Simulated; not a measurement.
# K8O12Pb8, PBE: a self-consistent calculation at fixed positions

Program: an electronic-structure code (development build), plane waves with its own PAW datasets. The cell is strained, with displaced atoms. It was generated, and needn't be a real material.

## Input

Lengths are in Å, energies in eV and positions fractional. Keys for the starting density, mixing and convergence are left out.

```yaml
crystal:
  lattice:
    - [0.047864, 8.291883, 8.340312]
    - [4.121436, -4.068025, 4.116171]
    - [4.195703, 4.129091, -4.129373]
  atoms:
    - { symbol: K, position: [0.028185, 0.045942, 0.034709] }
    - { symbol: K, position: [0.519595, 0.508785, 0.500768] }
    - { symbol: K, position: [0.267754, 0.743254, 0.162661] }
    - { symbol: K, position: [0.742299, 0.230964, 0.683818] }
    - { symbol: K, position: [0.237206, 0.27496, 0.792407] }
    - { symbol: K, position: [0.720207, 0.743994, 0.265636] }
    - { symbol: K, position: [0.008348, 0.460068, 0.497609] }
    - { symbol: K, position: [0.499213, 0.978639, 0.992016] }
    - { symbol: O, position: [0.133868, 0.404016, 0.185959] }
    - { symbol: O, position: [0.630421, 0.897729, 0.627174] }
    - { symbol: O, position: [0.380047, 0.590013, 0.82008] }
    - { symbol: O, position: [0.884487, 0.058512, 0.31695] }
    - { symbol: O, position: [0.145354, 0.111104, 0.390863] }
    - { symbol: O, position: [0.645302, 0.613184, 0.890335] }
    - { symbol: O, position: [0.117211, 0.64154, 0.859514] }
    - { symbol: O, position: [0.617649, 0.137048, 0.347964] }
    - { symbol: O, position: [0.264455, 0.047448, 0.9828] }
    - { symbol: O, position: [0.770831, 0.522343, 0.463975] }
    - { symbol: O, position: [0.491394, 0.708753, 0.246116] }
    - { symbol: O, position: [0.979677, 0.227873, 0.758025] }
    - { symbol: Pb, position: [0.256836, 0.278179, 0.248963] }
    - { symbol: Pb, position: [0.747229, 0.742859, 0.731031] }
    - { symbol: Pb, position: [0.254751, 0.74719, 0.748294] }
    - { symbol: Pb, position: [0.75379, 0.27707, 0.24181] }
    - { symbol: Pb, position: [0.492267, 0.990572, 0.529041] }
    - { symbol: Pb, position: [0.988556, 0.523768, 0.021619] }
    - { symbol: Pb, position: [0.00246, 0.990493, 0.490125] }
    - { symbol: Pb, position: [0.495292, 0.486752, 0.981899] }
kpoints:
  mp_grid: { grid: [2, 3, 3], shift: [0.0, 0.0, 0.0] }
magnetization:
  spin_polarized: false
scf:
  occupations: { method: cold, width: 0.1518 }
  lower_state_search: "off"
hamiltonian:
  pseudopotentials: { kind: paw }
  xc: pbe
basis:
  ecutwfc: 420
```

## Result

- Free energy: -114362.5875 eV per cell, -4084.3781 eV per atom (its zero depends on the PAW datasets)
- Energy extrapolated to zero smearing: -114362.5875 eV per cell
- Valence electrons: 256
- k-points at the start of the run: 10
- Spin: not polarised

Electrons near each atom are the smooth valence density's integral over a sphere (radii in Å: K 1.40, O 0.95, Pb 1.40). The spheres may overlap, only waves up to 11 Å⁻¹ are summed, and the values aren't ionic charges.

| Atom | Electrons |
|---|---|
| K 1 | 7.91 |
| K 2 | 7.90 |
| K 3 | 7.92 |
| K 4 | 7.90 |
| K 5 | 7.92 |
| K 6 | 7.93 |
| K 7 | 7.90 |
| K 8 | 7.87 |
| O 9 | 5.79 |
| O 10 | 5.78 |
| O 11 | 5.75 |
| O 12 | 5.64 |
| O 13 | 5.63 |
| O 14 | 5.66 |
| O 15 | 5.66 |
| O 16 | 5.58 |
| O 17 | 5.67 |
| O 18 | 5.78 |
| O 19 | 5.65 |
| O 20 | 5.60 |
| Pb 21 | 12.62 |
| Pb 22 | 12.37 |
| Pb 23 | 12.32 |
| Pb 24 | 12.28 |
| Pb 25 | 12.17 |
| Pb 26 | 11.95 |
| Pb 27 | 12.31 |
| Pb 28 | 12.32 |

Long-wave Fourier components of the smooth valence density, as the integral over the cell of the density times exp(-iG·r), in electrons:

| h k l | d, Å | Re | Im |
|---|---|---|---|
| 1 0 0 | 11.760 | -2.93 | -1.12 |
| 0 0 1 | 6.805 | 0.32 | -2.30 |
| 0 1 0 | 6.724 | -5.91 | 0.26 |
| 1 0 1 | 5.898 | 1.39 | -33.4 |
| 1 0 -1 | 5.882 | -3.99 | -21.2 |
| 2 0 0 | 5.880 | -1.81 | -21.0 |
| 1 1 0 | 5.862 | -1.10 | -22.8 |
| 0 1 -1 | 5.813 | 1.67 | 13.5 |
| 1 -1 0 | 5.812 | 5.70 | 22.1 |
| 1 1 -1 | 5.223 | 3.52 | 0.10 |
| 1 -1 1 | 5.199 | -1.62 | -6.86 |
| 2 0 1 | 4.456 | -2.27 | 3.41 |
| 2 1 0 | 4.449 | 4.30 | -0.67 |
| 2 0 -1 | 4.442 | -0.44 | 3.97 |

This state isn't known to be the ground state.
